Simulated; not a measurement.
# Pd4Pb2La4, a composed functional: a self-consistent calculation at fixed positions

Program: an electronic-structure code (development build), plane waves with its own PAW datasets. The cell is a slab in vacuum. It was generated, and needn't be a real material.

## Input

Lengths are in Å, energies in eV and positions fractional. Keys for the starting density, mixing and convergence are left out.

```yaml
crystal:
  lattice:
    - [3.863428, 0.0, 0.0]
    - [0.023896, -7.950759, 0.0]
    - [0.0, 0.0, 20.33441]
  atoms:
    - { symbol: Pd, position: [0.981712, 0.614602, 0.006848] }
    - { symbol: Pd, position: [0.994475, 0.886665, 0.210467] }
    - { symbol: Pd, position: [0.023505, 0.392654, 0.094951] }
    - { symbol: Pd, position: [0.00293, 0.140583, 0.294074] }
    - { symbol: Pb, position: [0.065027, 0.993373, 0.056218] }
    - { symbol: Pb, position: [0.014116, 0.494823, 0.250123] }
    - { symbol: La, position: [0.51413, 0.83985, 0.309181] }
    - { symbol: La, position: [0.495175, 0.679327, 0.125269] }
    - { symbol: La, position: [0.492383, 0.201031, 0.180554] }
    - { symbol: La, position: [0.533053, 0.344118, 0.369062] }
kpoints:
  mp_grid: { grid: [5, 3, 1], shift: [0.5, 0.5, 0.0] }
magnetization:
  spin_polarized: false
scf:
  occupations: { method: fermi_dirac }
  lower_state_search: "off"
hamiltonian:
  pseudopotentials: { kind: paw }
  xc:
    exchange: { pbe: { weight: 1.0, kappa: 0.947, mu: 0.1379 } }
    correlation: lda
basis:
  ecutwfc: 420
```

## Result

- Free energy: -76507.0400 eV per cell, -7650.7040 eV per atom (its zero depends on the PAW datasets)
- Energy extrapolated to zero smearing: -76506.8818 eV per cell
- Valence electrons: 144
- k-points at the start of the run: 8
- Spin: not polarised

Electrons near each atom are the smooth valence density's integral over a sphere (radii in Å: Pd 1.40, Pb 1.40, La 1.40). The spheres may overlap, only waves up to 11 Å⁻¹ are summed, and the values aren't ionic charges.

| Atom | Electrons |
|---|---|
| Pd 1 | 17.13 |
| Pd 2 | 17.46 |
| Pd 3 | 17.31 |
| Pd 4 | 17.44 |
| Pb 5 | 11.99 |
| Pb 6 | 12.19 |
| La 7 | 8.30 |
| La 8 | 8.26 |
| La 9 | 8.29 |
| La 10 | 8.26 |

Long-wave Fourier components of the smooth valence density, as its integral over the cell times exp(-iG·r), in electrons:

| h k l | d, Å | Re | Im |
|---|---|---|---|
| 0 0 1 | 20.334 | 46.0 | -98.9 |
| 0 0 2 | 10.167 | -24.0 | -26.1 |
| 0 1 0 | 7.951 | -3.75 | -1.62 |
| 0 1 1 | 7.405 | -19.3 | 6.51 |
| 0 1 -1 | 7.405 | -3.54 | 20.5 |
| 0 0 3 | 6.778 | 19.9 | 1.29 |
| 0 1 2 | 6.263 | -12.8 | 14.3 |
| 0 1 -2 | 6.263 | -27.1 | 4.81 |
| 0 1 3 | 5.158 | -10.6 | 14.5 |
| 0 1 -3 | 5.158 | 2.88 | -15.5 |
| 0 0 4 | 5.084 | 16.6 | -26.4 |
| 0 1 4 | 4.283 | -6.16 | 16.9 |
| 0 1 -4 | 4.283 | 16.9 | 17.2 |
| 0 0 5 | 4.067 | -4.41 | -17.0 |

This state isn't known to be the ground state.
